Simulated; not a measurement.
# O2Sb4Ba4Mn4, PBEsol: a self-consistent calculation at fixed positions

Program: an electronic-structure code (development build), plane waves with its own PAW datasets. The cell is strained, with displaced atoms. It was generated, and needn't be a real material.

## Input

Lengths are in Å, energies in eV and positions fractional. Keys for the starting density, mixing and convergence are left out.

```yaml
crystal:
  lattice:
    - [4.613747, -0.10103, -0.005969]
    - [-2.394368, 4.157637, 0.048834]
    - [-0.025398, 0.225257, 19.923584]
  atoms:
    - { symbol: O, position: [0.338423, 0.677091, 0.75266] }
    - { symbol: O, position: [0.675827, 0.328559, 0.251291] }
    - { symbol: Sb, position: [0.336062, 0.667046, 0.390557] }
    - { symbol: Sb, position: [0.670877, 0.336179, 0.886286] }
    - { symbol: Sb, position: [0.334203, 0.666335, 0.112461] }
    - { symbol: Sb, position: [0.666623, 0.336649, 0.613244] }
    - { symbol: Ba, position: [0.990372, 0.993994, 0.249649] }
    - { symbol: Ba, position: [0.002803, 0.990652, 0.756055] }
    - { symbol: Ba, position: [0.991331, 0.992847, 0.000186] }
    - { symbol: Ba, position: [0.007366, 0.004233, 0.49957] }
    - { symbol: Mn, position: [0.324495, 0.66134, 0.647617] }
    - { symbol: Mn, position: [0.672121, 0.338481, 0.150198] }
    - { symbol: Mn, position: [0.335853, 0.66826, 0.84933] }
    - { symbol: Mn, position: [0.656858, 0.325529, 0.351813] }
kpoints:
  mp_grid: { grid: [5, 5, 1], shift: [0.0, 0.5, 0.0] }
magnetization:
  spin_polarized: false
scf:
  occupations: { method: cold, width: 0.2449 }
  lower_state_search: "off"
hamiltonian:
  pseudopotentials: { kind: paw }
  xc: pbesol
basis:
  ecutwfc: 420
```

## Result

- Free energy: -65680.4935 eV per cell, -4691.4638 eV per atom (its zero depends on the PAW datasets)
- Energy extrapolated to zero smearing: -65680.5335 eV per cell
- Valence electrons: 172
- k-points at the start of the run: 13
- Spin: not polarised

Electrons near each atom are the smooth valence density's integral over a sphere (radii in Å: O 0.95, Sb 1.40, Ba 1.40, Mn 1.40). The spheres may overlap, only waves up to 11 Å⁻¹ are summed, and the values aren't ionic charges.

| Atom | Electrons |
|---|---|
| O 1 | 5.58 |
| O 2 | 5.57 |
| Sb 3 | 13.14 |
| Sb 4 | 13.15 |
| Sb 5 | 13.14 |
| Sb 6 | 13.14 |
| Ba 7 | 7.40 |
| Ba 8 | 7.41 |
| Ba 9 | 7.36 |
| Ba 10 | 7.37 |
| Mn 11 | 14.21 |
| Mn 12 | 14.29 |
| Mn 13 | 14.43 |
| Mn 14 | 14.28 |

Long-wave Fourier components of the smooth valence density, as its integral over the cell times exp(-iG·r), in electrons:

| h k l | d, Å | Re | Im |
|---|---|---|---|
| 0 0 1 | 19.920 | -0.15 | 0.31 |
| 0 0 2 | 9.960 | -19.9 | 0.82 |
| 0 0 3 | 6.640 | -2.28 | -0.66 |
| 0 0 4 | 4.980 | -52.0 | -0.98 |
| 0 1 0 | 4.103 | -30.0 | 0.70 |
| 1 -1 0 | 4.096 | -30.3 | -0.30 |
| 0 1 1 | 4.037 | -18.2 | 0.19 |
| 1 -1 -1 | 4.022 | 17.1 | 0.55 |
| 1 -1 1 | 4.002 | -16.6 | 0.11 |
| 0 1 -1 | 4.001 | 18.5 | 1.33 |
| 0 0 5 | 3.984 | 3.58 | -1.80 |
| 1 0 0 | 3.948 | -29.6 | 0.33 |
| 1 0 1 | 3.879 | 19.1 | 1.51 |
| 1 0 -1 | 3.865 | -17.5 | 0.89 |

This state isn't known to be the ground state.
